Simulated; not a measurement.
# O4Cl2CdBi2, r2SCAN: a self-consistent calculation at fixed positions

Program: an electronic-structure code (development build), plane waves with its own PAW datasets. The cell is a crystal's, with a point defect. It was generated, and needn't be a real material.

## Input

Lengths are in Å, energies in eV and positions fractional. Keys for the starting density, mixing and convergence are left out.

```yaml
crystal:
  lattice:
    - [7.74696, -0.027208, -0.023957]
    - [-0.014844, 4.22587, 0.013551]
    - [-1.255208, 0.023778, 6.071984]
  atoms:
    - { symbol: O, position: [0.864291, 0.268815, 0.501065] }
    - { symbol: O, position: [0.177609, 0.736883, 0.467776] }
    - { symbol: O, position: [0.407871, 0.241355, 0.57074] }
    - { symbol: O, position: [0.589238, 0.739993, 0.443073] }
    - { symbol: Cl, position: [0.862312, 0.710056, 0.075286] }
    - { symbol: Cl, position: [0.167983, 0.285551, 0.952231] }
    - { symbol: Cd, position: [0.910959, 0.843547, 0.650205] }
    - { symbol: Bi, position: [0.61223, 0.249967, 0.306408] }
    - { symbol: Bi, position: [0.404305, 0.759263, 0.703578] }
kpoints:
  mp_grid: { grid: [3, 4, 3], shift: [0.5, 0.5, 0.0] }
magnetization:
  spin_polarized: false
scf:
  occupations: { method: fermi_dirac, width: 0.1393 }
  lower_state_search: "off"
hamiltonian:
  pseudopotentials: { kind: paw }
  xc: r2scan
total_charge: -2
basis:
  ecutwfc: 500
```

## Result

- Free energy: -37518.4011 eV per cell, -4168.7112 eV per atom (its zero depends on the PAW datasets)
- Energy extrapolated to zero smearing: -37518.4005 eV per cell
- Valence electrons: 90
- k-points at the start of the run: 18
- Spin: not polarised

Electrons near each atom are the smooth valence density's integral over a sphere (radii in Å: O 0.95, Cl 1.28, Cd 1.40, Bi 1.40). The spheres may overlap, only waves up to 11 Å⁻¹ are summed, and the values aren't ionic charges.

| Atom | Electrons |
|---|---|
| O 1 | 5.70 |
| O 2 | 5.59 |
| O 3 | 5.63 |
| O 4 | 5.67 |
| Cl 5 | 6.23 |
| Cl 6 | 6.24 |
| Cd 7 | 18.66 |
| Bi 8 | 12.79 |
| Bi 9 | 12.89 |

Long-wave Fourier components of the smooth valence density, as its integral over the cell times exp(-iG·r), in electrons:

| h k l | d, Å | Re | Im |
|---|---|---|---|
| 1 0 0 | 7.582 | -1.23 | 9.03 |
| 0 0 1 | 6.068 | -29.0 | 13.0 |
| 1 0 -1 | 5.298 | -4.93 | -15.2 |
| 1 0 1 | 4.324 | 14.3 | 2.90 |
| 0 1 0 | 4.226 | 5.95 | 13.2 |
| 2 0 0 | 3.791 | 8.94 | 14.7 |
| 1 -1 0 | 3.700 | 4.50 | -5.75 |
| 1 1 0 | 3.682 | 5.23 | 13.2 |
| 2 0 -1 | 3.560 | 20.7 | -15.2 |
| 0 1 1 | 3.478 | -24.7 | 0.59 |
| 0 1 -1 | 3.457 | 13.2 | -14.4 |
| 1 -1 -1 | 3.319 | 11.8 | -8.93 |
| 1 1 -1 | 3.288 | -13.0 | -5.07 |
| 1 0 -2 | 3.041 | 5.67 | 7.57 |

This state isn't known to be the ground state.
